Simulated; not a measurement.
# MgCNi3, PBE: a self-consistent calculation at fixed positions

Program: an electronic-structure code (development build), plane waves with its own PAW datasets. The cell is strained, with displaced atoms. It was generated, and needn't be a real material.

## Input

Lengths are in Å, energies in eV and positions fractional. Keys for the starting density, mixing and convergence are left out.

```yaml
crystal:
  lattice:
    - [3.787345, -0.005545, 0.024108]
    - [-0.005545, 3.796683, -0.021854]
    - [0.024108, -0.021854, 3.795433]
  atoms:
    - { symbol: Mg, position: [0.997456, 0.989096, 0.997376] }
    - { symbol: C, position: [0.505232, 0.502428, 0.502514] }
    - { symbol: Ni, position: [0.992052, 0.501787, 0.508657] }
    - { symbol: Ni, position: [0.498985, 0.99276, 0.493904] }
    - { symbol: Ni, position: [0.496546, 0.494032, 0.005077] }
kpoints:
  mp_grid: { grid: [5, 5, 5], shift: [0.5, 0.0, 0.5] }
magnetization:
  spin_polarized: false
scf:
  occupations: { method: fermi_dirac }
  lower_state_search: "off"
hamiltonian:
  pseudopotentials: { kind: paw }
  xc: pbe
basis:
  ecutwfc: 420
```

## Result

- Free energy: -19694.6096 eV per cell, -3938.9219 eV per atom (its zero depends on the PAW datasets)
- Energy extrapolated to zero smearing: -19694.5499 eV per cell
- Valence electrons: 68
- k-points at the start of the run: 63
- Spin: not polarised

Electrons near each atom are the smooth valence density's integral over a sphere (radii in Å: Mg 1.40, C 1.06, Ni 1.38). The spheres may overlap, only waves up to 11 Å⁻¹ are summed, and the values aren't ionic charges.

| Atom | Electrons |
|---|---|
| Mg 1 | 9.32 |
| C 2 | 4.22 |
| Ni 3 | 18.31 |
| Ni 4 | 18.29 |
| Ni 5 | 18.28 |

Long-wave Fourier components of the smooth valence density, as its integral over the cell times exp(-iG·r), in electrons:

| h k l | d, Å | Re | Im |
|---|---|---|---|
| 0 1 0 | 3.796 | -9.97 | 0.88 |
| 0 0 1 | 3.795 | -9.92 | -0.06 |
| 1 0 0 | 3.787 | -9.94 | 0.55 |
| 0 1 -1 | 2.700 | -4.10 | -0.08 |
| 1 0 1 | 2.698 | -4.12 | 0.88 |
| 1 -1 0 | 2.685 | -4.08 | -0.88 |
| 1 1 0 | 2.677 | -4.12 | 0.06 |
| 0 1 1 | 2.669 | -4.10 | -1.48 |
| 1 0 -1 | 2.664 | -4.01 | -2.48 |
| 1 -1 1 | 2.210 | 38.5 | -0.64 |
| 1 1 1 | 2.189 | 38.2 | 1.86 |
| 1 1 -1 | 2.187 | 38.1 | 2.69 |
| 1 -1 -1 | 2.174 | 38.0 | 0.20 |
| 0 2 0 | 1.898 | 36.5 | 2.16 |

This state isn't known to be the ground state.
